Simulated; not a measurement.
# Sm6Sb2O6, PBE: a self-consistent calculation at fixed positions

Program: an electronic-structure code (development build), plane waves with its own PAW datasets. The cell is strained, with displaced atoms. It was generated, and needn't be a real material.

## Input

Lengths are in Å, energies in eV and positions fractional. Keys for the starting density, mixing and convergence are left out.

```yaml
crystal:
  lattice:
    - [-0.033118, 4.026556, -0.025208]
    - [6.804434, -2.069167, 0.051022]
    - [-1.109216, 2.088741, -10.653347]
  atoms:
    - { symbol: Sm, position: [0.117306, 0.798352, 0.555266] }
    - { symbol: Sm, position: [0.853627, 0.225779, 0.43824] }
    - { symbol: Sm, position: [0.35953, 0.915132, 0.19964] }
    - { symbol: Sm, position: [0.698445, 0.113735, 0.785198] }
    - { symbol: Sm, position: [0.845197, 0.618564, 0.923676] }
    - { symbol: Sm, position: [0.115277, 0.359516, 0.121734] }
    - { symbol: Sb, position: [0.476025, 0.436785, 0.661421] }
    - { symbol: Sb, position: [0.557253, 0.554249, 0.324733] }
    - { symbol: O, position: [0.294812, 0.036379, 0.405256] }
    - { symbol: O, position: [0.716733, 0.974587, 0.588157] }
    - { symbol: O, position: [0.384296, 0.667982, 0.012859] }
    - { symbol: O, position: [0.627808, 0.345619, 0.000348] }
    - { symbol: O, position: [0.956735, 0.085094, 0.206812] }
    - { symbol: O, position: [0.089164, 0.89666, 0.786097] }
kpoints:
  mp_grid: { grid: [5, 3, 2], shift: [0.5, 0.0, 0.0] }
magnetization:
  spin_polarized: false
scf:
  occupations: { method: fermi_dirac }
  lower_state_search: "off"
hamiltonian:
  pseudopotentials: { kind: paw }
  xc: pbe
basis:
  ecutwfc: 420
```

## Result

- Free energy: -65834.9131 eV per cell, -4702.4938 eV per atom (its zero depends on the PAW datasets)
- Energy extrapolated to zero smearing: -65832.6944 eV per cell
- Valence electrons: 162
- k-points at the start of the run: 16
- Spin: not polarised

Electrons near each atom are the smooth valence density's integral over a sphere (radii in Å: Sm 1.40, Sb 1.40, O 0.95). The spheres may overlap, only waves up to 11 Å⁻¹ are summed, and the values aren't ionic charges.

| Atom | Electrons |
|---|---|
| Sm 1 | 13.69 |
| Sm 2 | 13.70 |
| Sm 3 | 13.76 |
| Sm 4 | 13.69 |
| Sm 5 | 14.00 |
| Sm 6 | 13.86 |
| Sb 7 | 13.17 |
| Sb 8 | 13.20 |
| O 9 | 5.65 |
| O 10 | 5.67 |
| O 11 | 5.70 |
| O 12 | 5.68 |
| O 13 | 5.69 |
| O 14 | 5.56 |

Long-wave Fourier components of the smooth valence density, as its integral over the cell times exp(-iG·r), in electrons:

| h k l | d, Å | Re | Im |
|---|---|---|---|
| 0 0 1 | 10.634 | -5.23 | -4.88 |
| 0 1 0 | 6.748 | -0.73 | -4.04 |
| 0 1 -1 | 5.997 | -11.4 | 0.86 |
| 0 1 1 | 5.439 | -19.9 | 3.58 |
| 0 0 2 | 5.317 | -2.33 | -5.86 |
| 0 1 -2 | 4.413 | -14.3 | 7.71 |
| 0 1 2 | 3.974 | -15.5 | 3.62 |
| 1 -1 1 | 3.840 | 11.8 | 1.63 |
| 1 0 0 | 3.793 | -3.13 | 6.01 |
| 1 -1 0 | 3.783 | -5.06 | -4.08 |
| 1 0 1 | 3.768 | -15.7 | 0.81 |
| 0 0 3 | 3.545 | -4.08 | 0.88 |
| 1 -1 2 | 3.462 | 5.63 | -7.16 |
| 1 0 -1 | 3.405 | 18.2 | -0.36 |

This state isn't known to be the ground state.
